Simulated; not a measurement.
# Mg4Tl2Li2, a composed functional: a self-consistent calculation at fixed positions

Program: an electronic-structure code (development build), plane waves with its own PAW datasets. The cell is strained, with displaced atoms. It was generated, and needn't be a real material.

## Input

Lengths are in Å, energies in eV and positions fractional. Keys for the starting density, mixing and convergence are left out.

```yaml
crystal:
  lattice:
    - [-3.42359, 6.817703, 3.393997]
    - [3.411404, -0.012869, 3.407549]
    - [3.426923, 3.424712, -0.028389]
  atoms:
    - { symbol: Mg, position: [0.124355, 0.350573, 0.234326] }
    - { symbol: Mg, position: [0.616613, 0.878678, 0.236688] }
    - { symbol: Mg, position: [0.371572, 0.16606, 0.743406] }
    - { symbol: Mg, position: [0.919387, 0.618437, 0.757598] }
    - { symbol: Tl, position: [0.985588, 0.967366, 0.023038] }
    - { symbol: Tl, position: [0.476897, 0.451552, 0.043317] }
    - { symbol: Li, position: [0.2486, 0.786978, 0.492281] }
    - { symbol: Li, position: [0.775553, 0.284448, 0.470459] }
kpoints:
  mp_grid: { grid: [3, 4, 5], shift: [0.0, 0.0, 0.0] }
magnetization:
  spin_polarized: false
scf:
  occupations: { method: cold, width: 0.216 }
  lower_state_search: "off"
hamiltonian:
  pseudopotentials: { kind: paw }
  xc: { exchange: r2scan, correlation: pbe }
basis:
  ecutwfc: 500
```

## Result

- Free energy: -31029.5642 eV per cell, -3878.6955 eV per atom (its zero depends on the PAW datasets)
- Energy extrapolated to zero smearing: -31029.5630 eV per cell
- Valence electrons: 72
- k-points at the start of the run: 31
- Spin: not polarised

Electrons near each atom are the smooth valence density's integral over a sphere (radii in Å: Mg 1.40, Tl 1.40, Li 1.40). The spheres may overlap, only waves up to 11 Å⁻¹ are summed, and the values aren't ionic charges.

| Atom | Electrons |
|---|---|
| Mg 1 | 8.96 |
| Mg 2 | 8.86 |
| Mg 3 | 8.91 |
| Mg 4 | 8.94 |
| Tl 5 | 11.52 |
| Tl 6 | 11.50 |
| Li 7 | 2.68 |
| Li 8 | 2.57 |

Long-wave Fourier components of the smooth valence density, as its integral over the cell times exp(-iG·r), in electrons:

| h k l | d, Å | Re | Im |
|---|---|---|---|
| 1 0 0 | 7.881 | 1.91 | -3.23 |
| 1 0 1 | 4.142 | 2.25 | 2.75 |
| 0 1 0 | 4.127 | -0.56 | -3.33 |
| 0 1 1 | 4.119 | -0.23 | -2.29 |
| 0 0 1 | 3.975 | 14.8 | -4.18 |
| 1 -1 0 | 3.951 | 13.8 | -2.49 |
| 2 0 0 | 3.940 | 18.0 | 3.63 |
| 1 1 1 | 3.931 | 6.73 | 3.89 |
| 1 -1 -1 | 3.422 | -9.47 | 3.42 |
| 2 0 1 | 3.420 | -8.58 | 1.73 |
| 1 1 0 | 3.418 | -10.9 | 6.68 |
| 1 0 -1 | 3.155 | -1.02 | -2.39 |
| 2 -1 0 | 3.137 | -4.34 | -5.26 |
| 2 1 1 | 3.121 | -3.32 | -1.19 |

This state isn't known to be the ground state.
